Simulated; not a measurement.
# PbBLa3, PBE: a self-consistent calculation at fixed positions

Program: an electronic-structure code (development build), plane waves with its own PAW datasets. The cell is a known structure type with other elements put in, then strained and with its atoms displaced. It was generated, and needn't be a real material.

## Input

Lengths are in Å, energies in eV and positions fractional. Keys for the starting density, mixing and convergence are left out.

```yaml
crystal:
  lattice:
    - [5.120599, 0.022976, 0.014014]
    - [0.022976, 5.24197, -0.026359]
    - [0.014014, -0.026359, 5.200349]
  atoms:
    - { symbol: Pb, position: [0.00987, 0.006006, 0.963476] }
    - { symbol: B, position: [0.507631, 0.542203, 0.543225] }
    - { symbol: La, position: [0.992944, 0.516138, 0.536823] }
    - { symbol: La, position: [0.53883, 0.005133, 0.510269] }
    - { symbol: La, position: [0.464608, 0.582943, 0.031247] }
kpoints:
  mp_grid: { grid: [4, 4, 4], shift: [0.0, 0.0, 0.5] }
magnetization:
  spin_polarized: false
scf:
  occupations: { method: fermi_dirac }
  lower_state_search: "off"
hamiltonian:
  pseudopotentials: { kind: paw }
  xc: pbe
basis:
  ecutwfc: 420
```

## Result

- Free energy: -30813.5400 eV per cell, -6162.7080 eV per atom (its zero depends on the PAW datasets)
- Energy extrapolated to zero smearing: -30813.5055 eV per cell
- Valence electrons: 50
- k-points at the start of the run: 32
- Spin: not polarised

Electrons near each atom are the smooth valence density's integral over a sphere (radii in Å: Pb 1.40, B 1.15, La 1.40). The spheres may overlap, only waves up to 11 Å⁻¹ are summed, and the values aren't ionic charges.

| Atom | Electrons |
|---|---|
| Pb 1 | 12.14 |
| B 2 | 2.84 |
| La 3 | 8.35 |
| La 4 | 8.35 |
| La 5 | 8.34 |

Long-wave Fourier components of the smooth valence density, as its integral over the cell times exp(-iG·r), in electrons:

| h k l | d, Å | Re | Im |
|---|---|---|---|
| 0 1 0 | 5.242 | 2.23 | 4.59 |
| 0 0 1 | 5.200 | 0.98 | 4.02 |
| 1 0 0 | 5.120 | 1.50 | -0.06 |
| 0 1 -1 | 3.711 | 5.65 | -0.16 |
| 1 1 0 | 3.679 | 5.55 | -1.38 |
| 0 1 1 | 3.673 | 6.31 | 2.96 |
| 1 0 1 | 3.659 | 5.30 | 0.10 |
| 1 -1 0 | 3.647 | 4.38 | 4.15 |
| 1 0 -1 | 3.639 | 5.84 | -6.70 |
| 1 1 -1 | 3.008 | 17.5 | -2.88 |
| 1 -1 1 | 3.001 | 17.1 | 2.22 |
| 1 1 1 | 2.999 | 17.3 | -2.56 |
| 1 -1 -1 | 2.970 | 15.7 | 1.49 |
| 0 2 0 | 2.621 | 14.8 | -4.63 |

This state isn't known to be the ground state.
